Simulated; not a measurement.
# Cu2F6K2, r2SCAN: a self-consistent calculation at fixed positions

Program: an electronic-structure code (development build), plane waves with its own PAW datasets. The cell is a known structure type with other elements put in, at an estimated volume. It was generated, and needn't be a real material.

## Input

Lengths are in Å, energies in eV and positions fractional. Keys for the starting density, mixing and convergence are left out.

```yaml
crystal:
  lattice:
    - [4.116491, 4.116491, 0.0]
    - [4.116491, -4.116491, 0.0]
    - [0.0, 0.0, 4.116491]
  atoms:
    - { symbol: Cu, position: [0.0, 0.5, 0.5], spin: 1.0 }
    - { symbol: Cu, position: [0.5, 0.0, 0.5], spin: 1.0 }
    - { symbol: F, position: [0.0, 0.5, 0.0], spin: 0.0 }
    - { symbol: F, position: [0.5, 0.0, 0.0], spin: 0.0 }
    - { symbol: F, position: [0.25, 0.75, 0.5], spin: 0.0 }
    - { symbol: F, position: [0.75, 0.25, 0.5], spin: 0.0 }
    - { symbol: F, position: [0.25, 0.25, 0.5], spin: 0.0 }
    - { symbol: F, position: [0.75, 0.75, 0.5], spin: 0.0 }
    - { symbol: K, position: [0.0, 0.0, 0.0], spin: 0.0 }
    - { symbol: K, position: [0.5, 0.5, 0.0], spin: 0.0 }
kpoints:
  mp_grid: { grid: [3, 3, 5], shift: [0.5, 0.5, 0.0] }
magnetization:
  spin_polarized: true
scf:
  occupations: { method: fermi_dirac, width: 0.042 }
hamiltonian:
  pseudopotentials: { kind: paw }
  xc: r2scan
basis:
  ecutwfc: 500
```

## Result

- Free energy: -21212.0406 eV per cell, -2121.2041 eV per atom (its zero depends on the PAW datasets)
- Energy extrapolated to zero smearing: -21212.0341 eV per cell
- Valence electrons: 98
- k-points at the start of the run: 9
- Spin: collinear
- Total spin moment of the cell: about 2.0 μB

Electrons near each atom are the smooth valence density's integral over a sphere (radii in Å: Cu 1.40, F 0.96, K 1.40). The spheres may overlap, only waves up to 11 Å⁻¹ are summed, and the values aren't ionic charges. The spin moments are the program's own, from other spheres that don't overlap.

| Atom | Electrons | Spin moment, μB |
|---|---|---|
| Cu 1 | 18.42 | 0.77 |
| Cu 2 | 18.42 | 0.77 |
| F 3 | 6.71 | 0.08 |
| F 4 | 6.71 | 0.08 |
| F 5 | 6.71 | 0.08 |
| F 6 | 6.71 | 0.08 |
| F 7 | 6.71 | 0.08 |
| F 8 | 6.71 | 0.08 |
| K 9 | 7.80 | 0.00 |
| K 10 | 7.80 | 0.00 |

Long-wave Fourier components of the smooth valence density, as the integral over the cell of the density times exp(-iG·r), in electrons:

| h k l | d, Å | Re | Im |
|---|---|---|---|
| 0 0 1 | 4.117 | -31.8 | 0.00 |
| 1 1 0 | 4.117 | -31.8 | 0.00 |
| 1 -1 0 | 4.117 | -31.8 | 0.00 |
| 0 2 0 | 2.911 | 27.3 | 0.00 |
| 1 1 1 | 2.911 | 27.3 | 0.00 |
| 1 1 -1 | 2.911 | 27.3 | 0.00 |
| 1 -1 1 | 2.911 | 27.3 | 0.00 |
| 1 -1 -1 | 2.911 | 27.3 | 0.00 |
| 2 0 0 | 2.911 | 27.3 | 0.00 |
| 0 2 1 | 2.377 | 10.5 | 0.00 |
| 0 2 -1 | 2.377 | 10.5 | 0.00 |
| 2 0 1 | 2.377 | 10.5 | 0.00 |
| 2 0 -1 | 2.377 | 10.5 | 0.00 |
| 0 0 2 | 2.058 | 54.3 | 0.00 |

This state isn't known to be the ground state.
